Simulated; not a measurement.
# HoSi2Ru3, PBE: a self-consistent calculation at fixed positions

Program: an electronic-structure code (development build), plane waves with its own PAW datasets. The cell is a known structure type with other elements put in, then strained and with its atoms displaced. It was generated, and needn't be a real material.

## Input

Lengths are in Å, energies in eV and positions fractional. Keys for the starting density, mixing and convergence are left out.

```yaml
crystal:
  lattice:
    - [3.029067, 4.916124, -0.063599]
    - [-2.92424, 4.855602, 0.005807]
    - [-0.038309, -0.018417, 3.290269]
  atoms:
    - { symbol: Ho, position: [0.034507, 0.976475, 0.015927] }
    - { symbol: Si, position: [0.324289, 0.351709, 0.927759] }
    - { symbol: Si, position: [0.688489, 0.628537, 0.033216] }
    - { symbol: Ru, position: [0.46507, 0.508743, 0.438107] }
    - { symbol: Ru, position: [0.547275, 0.926485, 0.52029] }
    - { symbol: Ru, position: [0.007693, 0.502133, 0.452842] }
kpoints:
  mp_grid: { grid: [4, 4, 6], shift: [0.5, 0.0, 0.5] }
magnetization:
  spin_polarized: false
scf:
  occupations: { method: fermi_dirac }
  lower_state_search: "off"
hamiltonian:
  pseudopotentials: { kind: paw }
  xc: pbe
basis:
  ecutwfc: 420
```

## Result

- Free energy: -30225.6051 eV per cell, -5037.6009 eV per atom (its zero depends on the PAW datasets)
- Energy extrapolated to zero smearing: -30225.2163 eV per cell
- Valence electrons: 77
- k-points at the start of the run: 48
- Spin: not polarised

Electrons near each atom are the smooth valence density's integral over a sphere (radii in Å: Ho 1.40, Si 1.40, Ru 1.40). The spheres may overlap, only waves up to 11 Å⁻¹ are summed, and the values aren't ionic charges.

| Atom | Electrons |
|---|---|
| Ho 1 | 18.93 |
| Si 2 | 4.46 |
| Si 3 | 4.87 |
| Ru 4 | 15.81 |
| Ru 5 | 15.48 |
| Ru 6 | 15.71 |

Long-wave Fourier components of the smooth valence density, as its integral over the cell times exp(-iG·r), in electrons:

| h k l | d, Å | Re | Im |
|---|---|---|---|
| 1 0 0 | 5.130 | 2.57 | -3.35 |
| 0 1 0 | 5.036 | -0.65 | 9.25 |
| 1 1 0 | 4.885 | 2.07 | -0.43 |
| 0 0 1 | 3.289 | -13.2 | -6.90 |
| 1 -1 0 | 2.976 | 7.24 | 4.63 |
| 2 1 0 | 2.882 | 5.76 | -7.51 |
| 1 2 0 | 2.832 | 7.25 | -6.06 |
| 1 0 -1 | 2.802 | 20.9 | -1.29 |
| 0 1 1 | 2.772 | 20.9 | 3.08 |
| 1 1 -1 | 2.743 | 20.7 | 1.85 |
| 1 0 1 | 2.737 | 18.7 | -4.72 |
| 0 1 -1 | 2.737 | 20.0 | -8.27 |
| 1 1 1 | 2.715 | 21.1 | -4.56 |
| 2 0 0 | 2.565 | 32.5 | -6.95 |

This state isn't known to be the ground state.
